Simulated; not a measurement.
# Al2Ag2S4, PBE0: a self-consistent calculation at fixed positions

Program: an electronic-structure code (development build), plane waves with its own PAW datasets. The cell is a known structure type with other elements put in, then strained and with its atoms displaced. It was generated, and needn't be a real material.

## Input

Lengths are in Å, energies in eV and positions fractional. Keys for the starting density, mixing and convergence are left out.

```yaml
crystal:
  lattice:
    - [3.196588, 5.242782, 0.122432]
    - [3.102655, -5.184663, -0.230282]
    - [1.874891, -0.136156, -4.661448]
  atoms:
    - { symbol: Al, position: [0.988751, 0.991338, 0.755687] }
    - { symbol: Al, position: [0.992032, 0.006091, 0.251996] }
    - { symbol: Ag, position: [0.34865, 0.641658, 0.750799] }
    - { symbol: Ag, position: [0.634595, 0.343202, 0.247547] }
    - { symbol: S, position: [0.292689, 0.080515, 0.936289] }
    - { symbol: S, position: [0.915668, 0.689972, 0.575845] }
    - { symbol: S, position: [0.697587, 0.922624, 0.05378] }
    - { symbol: S, position: [0.069613, 0.286993, 0.419478] }
kpoints:
  mp_grid: { grid: [2, 2, 3], shift: [0, 0, 0] }
magnetization:
  spin_polarized: false
scf:
  occupations: { method: gaussian, width: 0.1304 }
hamiltonian:
  pseudopotentials: { kind: paw }
  xc: pbe0
basis:
  ecutwfc: 420
```

## Result

The hybrid ran on the mesh above. Its free energy and density were then corrected to a 4×4×4 mesh, by adding the change that a PBE run showed between the two meshes.

- Free energy: -19873.7338 eV per cell, -2484.2167 eV per atom (its zero depends on the PAW datasets)
- Valence electrons: 68
- k-points at the start of the run: 8
- Spin: not polarised

Electrons near each atom are the smooth valence density's integral over a sphere (radii in Å: Al 1.40, Ag 1.40, S 1.32). The spheres may overlap, only waves up to 11 Å⁻¹ are summed, and the values aren't ionic charges.

| Atom | Electrons |
|---|---|
| Al 1 | 4.02 |
| Al 2 | 4.01 |
| Ag 3 | 17.73 |
| Ag 4 | 17.73 |
| S 5 | 5.67 |
| S 6 | 5.69 |
| S 7 | 5.72 |
| S 8 | 5.82 |

Long-wave Fourier components of the smooth valence density, as the integral over the cell of the density times exp(-iG·r), in electrons:

| h k l | d, Å | Re | Im |
|---|---|---|---|
| 1 -1 0 | 5.204 | -1.54 | 0.16 |
| 1 0 0 | 5.160 | -11.3 | -0.57 |
| 0 1 0 | 4.978 | -10.5 | -1.16 |
| 0 0 1 | 4.621 | 0.79 | 0.14 |
| 0 1 1 | 4.253 | -18.2 | -1.27 |
| 1 0 1 | 4.150 | 15.9 | 0.90 |
| 1 -1 -1 | 3.577 | 21.6 | 0.16 |
| 1 -1 1 | 3.345 | -20.9 | -0.04 |
| 1 1 1 | 3.050 | 0.49 | 0.25 |
| 2 -1 0 | 3.035 | 22.4 | 1.18 |
| 1 0 -1 | 3.005 | -26.3 | -1.01 |
| 1 -2 0 | 2.923 | 22.3 | -0.23 |
| 1 1 0 | 2.900 | 18.6 | 2.02 |
| 0 1 -1 | 2.897 | 26.6 | 0.94 |

This state isn't known to be the ground state.
